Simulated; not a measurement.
# C4NH11, LDA: a self-consistent calculation at fixed positions

Program: an electronic-structure code (development build), plane waves with its own PAW datasets. The system is an isolated atom, molecule or cluster in a periodic box.

## Input

Lengths are in Å, energies in eV and positions fractional. Keys for the starting density, mixing and convergence are left out.

```yaml
crystal:
  lattice:
    - [15.570466, 0.0, 0.0]
    - [0.0, 14.687684, 0.0]
    - [0.0, 0.0, 15.78741]
  atoms:
    - { symbol: C, position: [0.561452939, 0.441621685, 0.517852936] }
    - { symbol: "N", position: [0.536699665, 0.531808255, 0.493229635] }
    - { symbol: C, position: [0.443291704, 0.539357585, 0.507029838] }
    - { symbol: C, position: [0.542685558, 0.532794635, 0.389755726] }
    - { symbol: C, position: [0.436217269, 0.557114013, 0.605997855] }
    - { symbol: H, position: [0.563948792, 0.439904884, 0.581363176] }
    - { symbol: H, position: [0.522408181, 0.396504318, 0.485643783] }
    - { symbol: H, position: [0.625975869, 0.436829366, 0.490721402] }
    - { symbol: H, position: [0.416843288, 0.603495682, 0.477941383] }
    - { symbol: H, position: [0.406943143, 0.48492956, 0.485877778] }
    - { symbol: H, position: [0.498133257, 0.47721082, 0.368941108] }
    - { symbol: H, position: [0.517899277, 0.594615294, 0.368884455] }
    - { symbol: H, position: [0.603688157, 0.52336301, 0.376952859] }
    - { symbol: H, position: [0.481647538, 0.598655689, 0.624002047] }
    - { symbol: H, position: [0.374024131, 0.588380774, 0.619624592] }
    - { symbol: H, position: [0.442422699, 0.491635611, 0.631115545] }
kpoints:
  mp_grid: { grid: [1, 1, 1], shift: [0.0, 0.0, 0.0] }
magnetization:
  spin_polarized: false
scf:
  occupations: { method: gaussian, width: 0.0519 }
  lower_state_search: "off"
hamiltonian:
  pseudopotentials: { kind: paw }
  xc: lda
basis:
  ecutwfc: 420
```

## Result

- Free energy: -1517.0175 eV per cell, -94.8136 eV per atom (its zero depends on the PAW datasets)
- Energy extrapolated to zero smearing: -1517.0175 eV per cell
- Valence electrons: 32
- k-points at the start of the run: 1
- Spin: not polarised

Electrons near each atom are the smooth valence density's integral over a sphere (radii in Å: C 1.06, N 1.02, H 0.66). The spheres may overlap, only waves up to 11 Å⁻¹ are summed, and the values aren't ionic charges.

| Atom | Electrons |
|---|---|
| C 1 | 4.93 |
| N 2 | 5.33 |
| C 3 | 4.67 |
| C 4 | 4.60 |
| C 5 | 4.73 |
| H 6 | 0.98 |
| H 7 | 0.94 |
| H 8 | 0.86 |
| H 9 | 0.83 |
| H 10 | 0.94 |
| H 11 | 0.83 |
| H 12 | 0.93 |
| H 13 | 1.01 |
| H 14 | 1.02 |
| H 15 | 0.86 |
| H 16 | 0.92 |

Long-wave Fourier components of the smooth valence density, as its integral over the cell times exp(-iG·r), in electrons:

| h k l | d, Å | Re | Im |
|---|---|---|---|
| 0 0 1 | 15.787 | -27.7 | 0.44 |
| 1 0 0 | 15.570 | -29.1 | 0.50 |
| 0 1 0 | 14.688 | -29.5 | 3.51 |
| 1 0 1 | 11.086 | 27.7 | -0.86 |
| 1 0 -1 | 11.086 | 22.7 | -0.48 |
| 0 1 1 | 10.754 | 25.2 | -2.81 |
| 0 1 -1 | 10.754 | 25.9 | -2.36 |
| 1 1 0 | 10.684 | 28.7 | -3.79 |
| 1 -1 0 | 10.684 | 24.9 | 2.66 |
| 1 1 1 | 8.848 | -27.1 | 4.02 |
| 1 1 -1 | 8.848 | -22.8 | 2.16 |
| 1 -1 1 | 8.848 | -24.1 | -2.59 |
| 1 -1 -1 | 8.848 | -19.0 | -0.81 |
| 0 0 2 | 7.894 | 17.6 | -0.90 |

This state isn't known to be the ground state.
